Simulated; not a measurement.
# Yb2N2, PBEsol with spin-orbit coupling: a self-consistent calculation at fixed positions

Program: an electronic-structure code (development build), plane waves with its own PAW datasets. The cell is strained, with displaced atoms. It was generated, and needn't be a real material.

## Input

Lengths are in Å, energies in eV and positions fractional. Keys for the starting density, mixing and convergence are left out.

```yaml
crystal:
  lattice:
    - [-2.348343, 4.708968, 2.352126]
    - [2.350456, 0.002117, 2.350005]
    - [2.352906, 2.356932, -0.000333]
  atoms:
    - { symbol: Yb, position: [0.9806, 0.055158, 0.026768] }
    - { symbol: Yb, position: [0.462355, 0.464585, 0.003771] }
    - { symbol: "N", position: [0.258015, 0.767207, 0.468004] }
    - { symbol: "N", position: [0.719719, 0.218704, 0.511203] }
kpoints:
  mp_grid: { grid: [4, 6, 7], shift: [0.5, 0.5, 0.0] }
magnetization:
  noncollinear: true
  spin_orbit: true
scf:
  occupations: { method: gaussian, width: 0.1037 }
hamiltonian:
  pseudopotentials: { kind: paw_fr }
  xc: pbesol
basis:
  ecutwfc: 420
```

## Result

- Free energy: -28146.5129 eV per cell, -7036.6282 eV per atom (its zero depends on the PAW datasets)
- Energy extrapolated to zero smearing: -28146.4900 eV per cell
- Valence electrons: 58
- k-points at the start of the run: 84
- Spin: spinor wavefunctions, with every site's spin moment under 0.01 μB

Electrons near each atom are the smooth valence density's integral over a sphere (radii in Å: Yb 1.40, N 1.02). The spheres may overlap, only waves up to 11 Å⁻¹ are summed, and the values aren't ionic charges.

| Atom | Electrons |
|---|---|
| Yb 1 | 22.32 |
| Yb 2 | 22.48 |
| N 3 | 4.93 |
| N 4 | 4.83 |

Long-wave Fourier components of the smooth valence density, as its integral over the cell times exp(-iG·r), in electrons:

| h k l | d, Å | Re | Im |
|---|---|---|---|
| 1 0 0 | 5.431 | -0.69 | -2.43 |
| 1 0 1 | 2.841 | 0.25 | -4.08 |
| 0 1 1 | 2.837 | -1.84 | -10.9 |
| 0 1 0 | 2.834 | 0.50 | -8.81 |
| 0 0 1 | 2.718 | 24.2 | -3.36 |
| 1 1 1 | 2.717 | 21.9 | -0.54 |
| 2 0 0 | 2.716 | 22.5 | 9.85 |
| 1 -1 0 | 2.714 | 22.7 | 7.00 |
| 2 0 1 | 2.355 | 31.4 | 8.10 |
| 1 -1 -1 | 2.351 | 30.1 | 8.42 |
| 1 1 0 | 2.351 | 30.9 | 3.59 |
| 2 1 1 | 2.160 | 3.49 | -11.0 |
| 1 0 -1 | 2.159 | 1.09 | 0.39 |
| 2 -1 0 | 2.158 | -1.33 | 3.99 |

This state isn't known to be the ground state.
